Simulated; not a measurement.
# Sm6Pt2, PBEsol: a self-consistent calculation at fixed positions

Program: an electronic-structure code (development build), plane waves with its own PAW datasets. The cell is a known structure type with other elements put in, at an estimated volume. It was generated, and needn't be a real material.

## Input

Lengths are in Å, energies in eV and positions fractional. Keys for the starting density, mixing and convergence are left out.

```yaml
crystal:
  lattice:
    - [6.026288, 0.0, 0.0]
    - [0.0, 6.026288, 0.0]
    - [0.0, 0.0, 6.026288]
  atoms:
    - { symbol: Sm, position: [0.25, 0.0, 0.5] }
    - { symbol: Sm, position: [0.5, 0.75, 0.0] }
    - { symbol: Sm, position: [0.75, 0.0, 0.5] }
    - { symbol: Sm, position: [0.5, 0.25, 0.0] }
    - { symbol: Sm, position: [0.0, 0.5, 0.75] }
    - { symbol: Sm, position: [0.0, 0.5, 0.25] }
    - { symbol: Pt, position: [0.0, 0.0, 0.0] }
    - { symbol: Pt, position: [0.5, 0.5, 0.5] }
kpoints:
  mp_grid: { grid: [3, 3, 3], shift: [0.5, 0.5, 0.5] }
magnetization:
  spin_polarized: false
scf:
  occupations: { method: fermi_dirac }
  lower_state_search: "off"
hamiltonian:
  pseudopotentials: { kind: paw }
  xc: pbesol
basis:
  ecutwfc: 420
```

## Result

- Free energy: -73613.4783 eV per cell, -9201.6848 eV per atom (its zero depends on the PAW datasets)
- Energy extrapolated to zero smearing: -73611.3836 eV per cell
- Valence electrons: 132
- k-points at the start of the run: 4
- Spin: not polarised

Electrons near each atom are the smooth valence density's integral over a sphere (radii in Å: Sm 1.40, Pt 1.40). The spheres may overlap, only waves up to 11 Å⁻¹ are summed, and the values aren't ionic charges.

| Atom | Electrons |
|---|---|
| Sm 1 | 13.79 |
| Sm 2 | 13.79 |
| Sm 3 | 13.79 |
| Sm 4 | 13.79 |
| Sm 5 | 13.79 |
| Sm 6 | 13.79 |
| Pt 7 | 16.76 |
| Pt 8 | 16.76 |

Long-wave Fourier components of the smooth valence density, as its integral over the cell times exp(-iG·r), in electrons:

| h k l | d, Å | Re | Im |
|---|---|---|---|
| 0 1 1 | 4.261 | 5.13 | 0.00 |
| 0 1 -1 | 4.261 | 5.13 | 0.00 |
| 1 0 1 | 4.261 | 5.13 | 0.00 |
| 1 0 -1 | 4.261 | 5.13 | 0.00 |
| 1 1 0 | 4.261 | 5.13 | 0.00 |
| 1 -1 0 | 4.261 | 5.13 | 0.00 |
| 0 0 2 | 3.013 | 39.5 | 0.00 |
| 0 2 0 | 3.013 | 39.5 | 0.00 |
| 2 0 0 | 3.013 | 39.5 | 0.00 |
| 0 1 2 | 2.695 | 30.9 | 0.00 |
| 0 1 -2 | 2.695 | 30.9 | 0.00 |
| 0 2 1 | 2.695 | -30.9 | 0.00 |
| 0 2 -1 | 2.695 | -30.9 | 0.00 |
| 1 0 2 | 2.695 | -30.9 | 0.00 |

This state isn't known to be the ground state.
